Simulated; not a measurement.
# Bi4S4Br4, PBE: a self-consistent calculation at fixed positions

Program: an electronic-structure code (development build), plane waves with its own PAW datasets. The cell is strained, with displaced atoms. It was generated, and needn't be a real material.

## Input

Lengths are in Å, energies in eV and positions fractional. Keys for the starting density, mixing and convergence are left out.

```yaml
crystal:
  lattice:
    - [8.047796, -0.14189, 0.041863]
    - [-0.171613, 9.468983, -0.061091]
    - [0.020931, -0.025255, 3.989106]
  atoms:
    - { symbol: Bi, position: [0.168062, 0.128903, 0.269934] }
    - { symbol: Bi, position: [0.829174, 0.893638, 0.711667] }
    - { symbol: Bi, position: [0.63599, 0.383043, 0.251013] }
    - { symbol: Bi, position: [0.346298, 0.645193, 0.840502] }
    - { symbol: S, position: [0.829414, 0.032148, 0.281883] }
    - { symbol: S, position: [0.187678, 0.960416, 0.773971] }
    - { symbol: S, position: [0.254713, 0.481306, 0.210712] }
    - { symbol: S, position: [0.688872, 0.496746, 0.866081] }
    - { symbol: Br, position: [0.454388, 0.812274, 0.275326] }
    - { symbol: Br, position: [0.490259, 0.168988, 0.750244] }
    - { symbol: Br, position: [0.019379, 0.669276, 0.261768] }
    - { symbol: Br, position: [0.016664, 0.333627, 0.728004] }
kpoints:
  mp_grid: { grid: [3, 2, 5], shift: [0.5, 0.0, 0.5] }
magnetization:
  spin_polarized: false
scf:
  occupations: { method: fermi_dirac }
  lower_state_search: "off"
hamiltonian:
  pseudopotentials: { kind: paw }
  xc: pbe
basis:
  ecutwfc: 420
```

## Result

- Free energy: -64322.9335 eV per cell, -5360.2445 eV per atom (its zero depends on the PAW datasets)
- Energy extrapolated to zero smearing: -64322.9170 eV per cell
- Valence electrons: 112
- k-points at the start of the run: 16
- Spin: not polarised

Electrons near each atom are the smooth valence density's integral over a sphere (radii in Å: Bi 1.40, S 1.32, Br 1.40). The spheres may overlap, only waves up to 11 Å⁻¹ are summed, and the values aren't ionic charges.

| Atom | Electrons |
|---|---|
| Bi 1 | 12.67 |
| Bi 2 | 12.93 |
| Bi 3 | 13.32 |
| Bi 4 | 12.93 |
| S 5 | 5.61 |
| S 6 | 5.34 |
| S 7 | 5.46 |
| S 8 | 6.08 |
| Br 9 | 6.23 |
| Br 10 | 6.07 |
| Br 11 | 6.05 |
| Br 12 | 6.07 |

Long-wave Fourier components of the smooth valence density, as its integral over the cell times exp(-iG·r), in electrons:

| h k l | d, Å | Re | Im |
|---|---|---|---|
| 0 1 0 | 9.464 | 0.60 | 0.04 |
| 1 0 0 | 8.044 | -0.73 | -5.00 |
| 1 -1 0 | 6.240 | 12.4 | 1.25 |
| 1 1 0 | 6.024 | 17.4 | -0.34 |
| 0 2 0 | 4.732 | 5.48 | 1.03 |
| 1 -2 0 | 4.144 | 32.9 | 7.28 |
| 2 0 0 | 4.022 | -10.6 | -1.66 |
| 1 2 0 | 4.016 | -24.7 | 6.02 |
| 0 0 1 | 3.989 | 3.39 | -2.50 |
| 2 -1 0 | 3.750 | 21.4 | 8.44 |
| 0 1 -1 | 3.692 | 4.31 | -0.68 |
| 0 1 1 | 3.659 | -21.9 | 7.31 |
| 2 1 0 | 3.655 | -27.3 | 5.09 |
| 1 0 1 | 3.588 | -8.61 | -4.45 |

This state isn't known to be the ground state.
